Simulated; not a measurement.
# AuAgCsRbCl6, r2SCAN: a self-consistent calculation at fixed positions

Program: an electronic-structure code (development build), plane waves with its own PAW datasets. The cell is a crystal's, with a point defect. It was generated, and needn't be a real material.

## Input

Lengths are in Å, energies in eV and positions fractional. Keys for the starting density, mixing and convergence are left out.

```yaml
crystal:
  lattice:
    - [-0.074388, 7.126516, -0.04679]
    - [7.366277, -0.074388, -0.061846]
    - [3.692077, 3.560966, -5.406949]
  atoms:
    - { symbol: Au, position: [0.014964, 0.984011, 0.006507] }
    - { symbol: Ag, position: [0.490687, 0.490197, 0.993733] }
    - { symbol: Cs, position: [0.770086, 0.24102, 0.50569] }
    - { symbol: Rb, position: [0.250893, 0.732383, 0.502588] }
    - { symbol: Cl, position: [0.300833, 0.301565, 0.395918] }
    - { symbol: Cl, position: [0.713597, 0.718838, 0.561132] }
    - { symbol: Cl, position: [0.219462, 0.214814, 0.001179] }
    - { symbol: Cl, position: [0.200314, 0.74872, 0.021678] }
    - { symbol: Cl, position: [0.790789, 0.777125, 0.974749] }
    - { symbol: Cl, position: [0.76102, 0.199346, 0.042414] }
kpoints:
  mp_grid: { grid: [3, 3, 4], shift: [0.5, 0.0, 0.5] }
magnetization:
  spin_polarized: false
scf:
  occupations: { method: cold, width: 0.249 }
  lower_state_search: "off"
hamiltonian:
  pseudopotentials: { kind: paw }
  xc: r2scan
basis:
  ecutwfc: 500
```

## Result

- Free energy: -36244.6260 eV per cell, -3624.4626 eV per atom (its zero depends on the PAW datasets)
- Energy extrapolated to zero smearing: -36244.6260 eV per cell
- Valence electrons: 98
- k-points at the start of the run: 18
- Spin: not polarised

Electrons near each atom are the smooth valence density's integral over a sphere (radii in Å: Au 1.40, Ag 1.40, Cs 1.40, Rb 1.40, Cl 1.28). The spheres may overlap, only waves up to 11 Å⁻¹ are summed, and the values aren't ionic charges.

| Atom | Electrons |
|---|---|
| Au 1 | 18.11 |
| Ag 2 | 18.24 |
| Cs 3 | 6.68 |
| Rb 4 | 7.43 |
| Cl 5 | 6.37 |
| Cl 6 | 6.28 |
| Cl 7 | 6.36 |
| Cl 8 | 6.35 |
| Cl 9 | 6.24 |
| Cl 10 | 6.20 |

Long-wave Fourier components of the smooth valence density, as its integral over the cell times exp(-iG·r), in electrons:

| h k l | d, Å | Re | Im |
|---|---|---|---|
| 0 1 1 | 6.116 | -0.46 | -1.29 |
| 0 1 0 | 6.019 | 0.22 | 1.62 |
| 1 0 1 | 5.968 | 0.41 | -3.65 |
| 1 0 0 | 5.895 | 1.95 | -2.68 |
| 0 0 1 | 5.352 | 32.0 | -2.43 |
| 1 -1 0 | 5.174 | 31.3 | -1.24 |
| 1 1 1 | 5.068 | 31.0 | 2.55 |
| 1 -1 -1 | 3.724 | 29.6 | -5.50 |
| 1 1 2 | 3.720 | 29.2 | -1.98 |
| 1 -1 1 | 3.716 | 29.8 | -3.33 |
| 0 2 1 | 3.682 | 28.6 | 3.75 |
| 1 1 0 | 3.641 | 29.4 | 5.36 |
| 2 0 1 | 3.562 | 28.4 | -2.10 |
| 0 1 2 | 3.233 | 4.61 | 0.60 |

This state isn't known to be the ground state.
